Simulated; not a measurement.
# Tl4Pd2Er2, a composed functional: a self-consistent calculation at fixed positions

Program: an electronic-structure code (development build), plane waves with its own PAW datasets. The cell is a known structure type with other elements put in, then strained and with its atoms displaced. It was generated, and needn't be a real material.

## Input

Lengths are in Å, energies in eV and positions fractional. Keys for the starting density, mixing and convergence are left out.

```yaml
crystal:
  lattice:
    - [4.54671, 0.164545, -0.006925]
    - [2.071919, -5.268935, 0.004711]
    - [0.012551, 0.012101, -7.761325]
  atoms:
    - { symbol: Tl, position: [0.25764, 0.682352, 0.440493] }
    - { symbol: Tl, position: [0.814793, 0.254983, 0.993116] }
    - { symbol: Tl, position: [0.831032, 0.281661, 0.553468] }
    - { symbol: Tl, position: [0.14588, 0.773546, 0.082104] }
    - { symbol: Pd, position: [0.26719, 0.510097, 0.747975] }
    - { symbol: Pd, position: [0.770886, 0.540984, 0.215444] }
    - { symbol: Er, position: [0.410123, 0.145746, 0.250515] }
    - { symbol: Er, position: [0.573695, 0.872772, 0.777649] }
kpoints:
  mp_grid: { grid: [4, 4, 3], shift: [0.5, 0.5, 0.5] }
magnetization:
  spin_polarized: false
scf:
  occupations: { method: fermi_dirac }
  lower_state_search: "off"
hamiltonian:
  pseudopotentials: { kind: paw }
  xc: { exchange: rpw86, correlation: pbe }
basis:
  ecutwfc: 420
```

## Result

- Free energy: -84449.6008 eV per cell, -10556.2001 eV per atom (its zero depends on the PAW datasets)
- Energy extrapolated to zero smearing: -84449.0032 eV per cell
- Valence electrons: 132
- k-points at the start of the run: 24
- Spin: not polarised

Electrons near each atom are the smooth valence density's integral over a sphere (radii in Å: Tl 1.40, Pd 1.40, Er 1.40). The spheres may overlap, only waves up to 11 Å⁻¹ are summed, and the values aren't ionic charges.

| Atom | Electrons |
|---|---|
| Tl 1 | 11.48 |
| Tl 2 | 11.63 |
| Tl 3 | 11.35 |
| Tl 4 | 11.53 |
| Pd 5 | 17.31 |
| Pd 6 | 17.58 |
| Er 7 | 20.04 |
| Er 8 | 19.96 |

Long-wave Fourier components of the smooth valence density, as its integral over the cell times exp(-iG·r), in electrons:

| h k l | d, Å | Re | Im |
|---|---|---|---|
| 0 0 1 | 7.761 | 6.80 | -5.58 |
| 0 1 0 | 5.340 | -11.3 | 2.69 |
| 0 1 -1 | 4.405 | 18.1 | 1.79 |
| 0 1 1 | 4.394 | -6.97 | 3.13 |
| 1 0 0 | 4.292 | -16.5 | -1.62 |
| 1 1 0 | 4.069 | -3.83 | -0.92 |
| 0 0 2 | 3.881 | -32.4 | -6.57 |
| 1 0 1 | 3.762 | 3.53 | 2.53 |
| 1 0 -1 | 3.749 | 0.78 | 11.9 |
| 1 1 1 | 3.606 | -12.4 | 1.89 |
| 1 1 -1 | 3.602 | 6.25 | -4.95 |
| 0 1 -2 | 3.144 | 5.23 | -12.8 |
| 0 1 2 | 3.135 | -3.57 | 0.79 |
| 1 -1 0 | 2.907 | -26.8 | 2.20 |

This state isn't known to be the ground state.
